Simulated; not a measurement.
# PB, PBE: a self-consistent calculation at fixed positions

Program: an electronic-structure code (development build), plane waves with its own PAW datasets. The system is an isolated atom, molecule or cluster in a periodic box.

## Input

Lengths are in Å, energies in eV and positions fractional. Keys for the starting density, mixing and convergence are left out.

```yaml
crystal:
  lattice:
    - [11.712919, 0.0, 0.0]
    - [0.0, 11.712919, 0.0]
    - [0.0, 0.0, 11.712919]
  atoms:
    - { symbol: P, position: [0.5, 0.5, 0.42928411], spin: 1.0 }
    - { symbol: B, position: [0.5, 0.5, 0.57071589], spin: 0.0 }
kpoints:
  mp_grid: { grid: [1, 1, 1], shift: [0.0, 0.0, 0.0] }
magnetization:
  spin_polarized: true
scf:
  occupations: { method: gaussian, width: 0.0223 }
hamiltonian:
  pseudopotentials: { kind: paw }
  xc: pbe
basis:
  ecutwfc: 420
total_charge: 1
```

## Result

- Free energy: -897.7861 eV per cell, -448.8931 eV per atom (its zero depends on the PAW datasets)
- Energy extrapolated to zero smearing: -897.7861 eV per cell
- Valence electrons: 7
- k-points at the start of the run: 1
- Spin: collinear
- Total spin moment of the cell: about 3.0 μB

Electrons near each atom are the smooth valence density's integral over a sphere (radii in Å: P 1.39, B 1.15). The spheres may overlap, only waves up to 11 Å⁻¹ are summed, and the values aren't ionic charges. The spin moments are the program's own, from other spheres that don't overlap.

| Atom | Electrons | Spin moment, μB |
|---|---|---|
| P 1 | 4.24 | 0.29 |
| B 2 | 2.51 | 0.50 |

Long-wave Fourier components of the smooth valence density, as its integral over the cell times exp(-iG·r), in electrons:

| h k l | d, Å | Re | Im |
|---|---|---|---|
| 0 0 1 | 11.713 | -5.96 | -0.70 |
| 0 1 0 | 11.713 | -6.62 | 0.00 |
| 1 0 0 | 11.713 | -6.62 | 0.00 |
| 0 1 1 | 8.282 | 5.64 | 0.65 |
| 0 1 -1 | 8.282 | 5.64 | -0.65 |
| 1 0 1 | 8.282 | 5.64 | 0.65 |
| 1 0 -1 | 8.282 | 5.64 | -0.65 |
| 1 1 0 | 8.282 | 6.26 | 0.00 |
| 1 -1 0 | 8.282 | 6.26 | 0.00 |
| 1 1 1 | 6.763 | -5.33 | -0.60 |
| 1 1 -1 | 6.763 | -5.33 | 0.60 |
| 1 -1 1 | 6.763 | -5.33 | -0.60 |
| 1 -1 -1 | 6.763 | -5.33 | 0.60 |
| 0 0 2 | 5.856 | 3.53 | 0.99 |

This state isn't known to be the ground state.
